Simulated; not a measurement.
# SnMnF6, r2SCAN +U: a self-consistent calculation at fixed positions

Program: an electronic-structure code (development build), plane waves with its own PAW datasets. The cell is strained, with displaced atoms. It was generated, and needn't be a real material.

## Input

Lengths are in Å, energies in eV and positions fractional. Keys for the starting density, mixing and convergence are left out.

```yaml
crystal:
  lattice:
    - [2.725905, 4.707904, -0.009922]
    - [-2.72444, 4.707058, -0.043716]
    - [0.028945, -3.165293, 4.741554]
  atoms:
    - { symbol: Sn, position: [0.999354, 0.000819, 0.993185] }
    - { symbol: Mn, position: [0.488114, 0.495324, 0.502267] }
    - { symbol: F, position: [0.428505, 0.802262, 0.242591] }
    - { symbol: F, position: [0.009651, 0.426302, 0.252664] }
    - { symbol: F, position: [0.807461, 0.019346, 0.239664] }
    - { symbol: F, position: [0.57256, 0.190215, 0.756973] }
    - { symbol: F, position: [0.002513, 0.57371, 0.765404] }
    - { symbol: F, position: [0.174936, 0.986005, 0.728236] }
kpoints:
  mp_grid: { grid: [4, 4, 4], shift: [0.0, 0.0, 0.0] }
magnetization:
  spin_polarized: true
scf:
  occupations: { method: cold, width: 0.0118 }
hamiltonian:
  pseudopotentials: { kind: paw }
  xc: r2scan
  hubbard:
    projectors: all-electron-ortho-atomic
    sites: [{ species: Mn, l: d, u_eff: 1.68 }]
basis:
  ecutwfc: 500
```

## Result

- Free energy: -14803.4475 eV per cell, -1850.4309 eV per atom (its zero depends on the PAW datasets)
- Energy extrapolated to zero smearing: -14803.4475 eV per cell
- Valence electrons: 71
- k-points at the start of the run: 36
- Spin: collinear
- Total spin moment of the cell: about 5.0 μB

Electrons near each atom are the smooth valence density's integral over a sphere (radii in Å: Sn 1.40, Mn 1.40, F 0.96). The spheres may overlap, only waves up to 11 Å⁻¹ are summed, and the values aren't ionic charges. The spin moments are the program's own, from other spheres that don't overlap.

| Atom | Electrons | Spin moment, μB |
|---|---|---|
| Sn 1 | 12.31 | 0.00 |
| Mn 2 | 13.24 | 4.57 |
| F 3 | 6.68 | 0.00 |
| F 4 | 6.69 | 0.01 |
| F 5 | 6.70 | 0.01 |
| F 6 | 6.69 | 0.01 |
| F 7 | 6.70 | 0.00 |
| F 8 | 6.68 | 0.01 |

Eigenvalues of the Hubbard occupation matrices (spin up; spin down):

- Mn 2 3d: 1.00 1.00 1.00 1.00 1.00; 0.01 0.01 0.01 0.04 0.04

Long-wave Fourier components of the smooth valence density, as its integral over the cell times exp(-iG·r), in electrons:

| h k l | d, Å | Re | Im |
|---|---|---|---|
| 0 0 1 | 4.723 | -1.13 | 0.52 |
| 1 0 0 | 4.483 | 4.63 | -1.02 |
| 1 1 -1 | 4.482 | 4.72 | -0.82 |
| 0 1 0 | 4.453 | 3.86 | -0.50 |
| 0 1 -1 | 3.956 | 15.5 | -0.01 |
| 1 0 -1 | 3.918 | 15.1 | 1.16 |
| 1 1 0 | 3.900 | 17.1 | 1.89 |
| 1 1 -2 | 2.846 | 22.7 | 2.17 |
| 1 0 1 | 2.840 | 22.1 | 2.45 |
| 0 1 1 | 2.810 | 20.9 | 0.86 |
| 1 -1 0 | 2.725 | 3.53 | 1.29 |
| 2 1 -1 | 2.720 | 3.47 | 1.41 |
| 1 2 -1 | 2.719 | 3.47 | 1.72 |
| 0 1 -2 | 2.447 | -7.09 | 1.86 |

This state isn't known to be the ground state.
